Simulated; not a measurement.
# S2Nb, PBEsol +U with spin-orbit coupling: a self-consistent calculation at fixed positions

Program: an electronic-structure code (development build), plane waves with its own PAW datasets. The cell is strained, with displaced atoms. It was generated, and needn't be a real material.

## Input

Lengths are in Å, energies in eV and positions fractional. Keys for the starting density, mixing and convergence are left out.

```yaml
crystal:
  lattice:
    - [3.25807, -0.000114, 0.010417]
    - [1.629135, -2.864922, 0.008109]
    - [-0.046597, 0.014797, -14.529475]
  atoms:
    - { symbol: S, position: [0.274653, 0.422344, 0.374532] }
    - { symbol: S, position: [0.270548, 0.482207, 0.602823] }
    - { symbol: Nb, position: [0.872662, 0.196938, 0.482919], spin: 1, spin_axis: [-0.00321, 0.00102, -0.99999] }
kpoints:
  mp_grid: { grid: [6, 6, 2], shift: [0.0, 0.0, 0.0] }
magnetization:
  noncollinear: true
  spin_orbit: true
scf:
  occupations: { method: fermi_dirac, width: 0.0255 }
hamiltonian:
  pseudopotentials: { kind: paw_fr }
  xc: pbesol
  hubbard:
    sites: [{ species: Nb, l: d, u_eff: 0.78 }]
    projectors: all-electron-ortho-atomic
basis:
  ecutwfc: 420
```

## Result

- Free energy: -6268.0382 eV per cell, -2089.3461 eV per atom (its zero depends on the PAW datasets)
- Energy extrapolated to zero smearing: -6268.0368 eV per cell
- Valence electrons: 25
- k-points at the start of the run: 72
- Spin: spinor wavefunctions
- Total spin moment of the cell: about (-0.3, 0.7, -0.1) μB

Electrons near each atom are the smooth valence density's integral over a sphere (radii in Å: S 1.32, Nb 1.40). The spheres may overlap, only waves up to 11 Å⁻¹ are summed, and the values aren't ionic charges. The spin moments are the program's own, under a smooth weight round each atom that overlaps its neighbours', so an atom can show some of a neighbour's spin and they needn't add up to the total.

| Atom | Electrons | Spin moment (x, y, z), μB |
|---|---|---|
| S 1 | 5.46 | -0.03, 0.07, -0.01 |
| S 2 | 5.28 | -0.01, 0.04, 0.00 |
| Nb 3 | 11.47 | -0.14, 0.35, -0.03 |

Eigenvalues of the Hubbard occupation matrices (spin and orbital together):

- Nb 3 4d: 0.26 0.33 0.34 0.37 0.39 0.43 0.44 0.45 0.53 0.54

Long-wave Fourier components of the smooth valence density, as the integral over the cell of the density times exp(-iG·r), in electrons:

| h k l | d, Å | Re | Im |
|---|---|---|---|
| 0 0 1 | 14.529 | -21.2 | -1.95 |
| 0 0 2 | 7.265 | 12.5 | 2.61 |
| 0 0 3 | 4.843 | -4.63 | -2.08 |
| 0 0 4 | 3.632 | 1.09 | 1.53 |
| 0 0 5 | 2.906 | -1.33 | -1.74 |
| 0 1 0 | 2.865 | -2.44 | -7.47 |
| 1 1 0 | 2.832 | 5.00 | 1.90 |
| 1 0 0 | 2.832 | 3.71 | -0.13 |
| 0 1 -1 | 2.812 | 2.54 | 7.02 |
| 0 1 1 | 2.810 | 0.02 | 6.75 |
| 1 1 -1 | 2.783 | -4.96 | -0.69 |
| 1 0 -1 | 2.782 | -4.00 | -0.63 |
| 1 0 1 | 2.777 | -3.53 | -1.39 |
| 1 1 1 | 2.776 | -5.18 | -0.79 |

This state isn't known to be the ground state.
